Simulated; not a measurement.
# TiCl2, PBE +U with spin-orbit coupling: a self-consistent calculation at fixed positions

Program: an electronic-structure code (development build), plane waves with its own PAW datasets. The cell is a known structure type with other elements put in, at an estimated volume. It was generated, and needn't be a real material.

## Input

Lengths are in Å, energies in eV and positions fractional. Keys for the starting density, mixing and convergence are left out.

```yaml
crystal:
  lattice:
    - [1.818036, -3.148926, 0.0]
    - [-1.818036, 1.049639, 5.960942]
    - [-1.818036, -3.148926, 0.0]
  atoms:
    - { symbol: Ti, position: [0.0, 0.0, 0.0], spin: 1, spin_axis: [-0.5, -0.86603, 0.0] }
    - { symbol: Cl, position: [0.5, 0.75, 0.75] }
    - { symbol: Cl, position: [0.5, 0.25, 0.25] }
kpoints:
  mp_grid: { grid: [6, 3, 6], shift: [0.5, 0.5, 0.0] }
magnetization:
  noncollinear: true
  spin_orbit: true
scf:
  occupations: { method: fermi_dirac, width: 0.0152 }
hamiltonian:
  pseudopotentials: { kind: paw_fr }
  xc: pbe
  hubbard:
    projectors: all-electron-ortho-atomic
    sites: [{ species: Ti, l: d, u_eff: 3.03 }]
basis:
  ecutwfc: 420
```

## Result

- Free energy: -4661.6108 eV per cell, -1553.8703 eV per atom (its zero depends on the PAW datasets)
- Energy extrapolated to zero smearing: -4661.6108 eV per cell
- Valence electrons: 26
- k-points at the start of the run: 54
- Spin: spinor wavefunctions
- Total spin moment of the cell: about (-1.0, -1.7, 0.0) μB

Electrons near each atom are the smooth valence density's integral over a sphere (radii in Å: Ti 1.40, Cl 1.28). The spheres may overlap, only waves up to 11 Å⁻¹ are summed, and the values aren't ionic charges. The spin moments are the program's own, under a smooth weight round each atom that overlaps its neighbours', so an atom can show some of a neighbour's spin and they needn't add up to the total.

| Atom | Electrons | Spin moment (x, y, z), μB |
|---|---|---|
| Ti 1 | 10.71 | -0.75, -1.29, 0.00 |
| Cl 2 | 6.28 | -0.02, -0.03, 0.00 |
| Cl 3 | 6.28 | -0.02, -0.03, 0.00 |

Eigenvalues of the Hubbard occupation matrices (spin and orbital together):

- Ti 1 3d: 0.03 0.03 0.04 0.06 0.12 0.12 0.14 0.14 0.98 0.98

Long-wave Fourier components of the smooth valence density, as its integral over the cell times exp(-iG·r), in electrons:

| h k l | d, Å | Re | Im |
|---|---|---|---|
| 0 1 0 | 5.961 | 10.2 | 0.00 |
| 0 0 1 | 3.101 | 7.42 | 0.00 |
| 1 -1 0 | 3.101 | 7.42 | 0.00 |
| 1 0 1 | 3.101 | 7.42 | 0.00 |
| 0 2 0 | 2.981 | 0.40 | 0.00 |
| 0 1 1 | 2.970 | 0.30 | 0.00 |
| 1 0 0 | 2.970 | 0.30 | 0.00 |
| 1 -1 1 | 2.970 | 0.30 | 0.00 |
| 0 1 -1 | 2.574 | 11.9 | 0.00 |
| 1 -2 0 | 2.574 | 11.9 | 0.00 |
| 1 1 1 | 2.574 | 11.9 | 0.00 |
| 0 2 1 | 2.363 | 5.93 | 0.00 |
| 1 1 0 | 2.363 | 5.93 | 0.00 |
| 1 -2 1 | 2.363 | 5.93 | 0.00 |

This state isn't known to be the ground state.
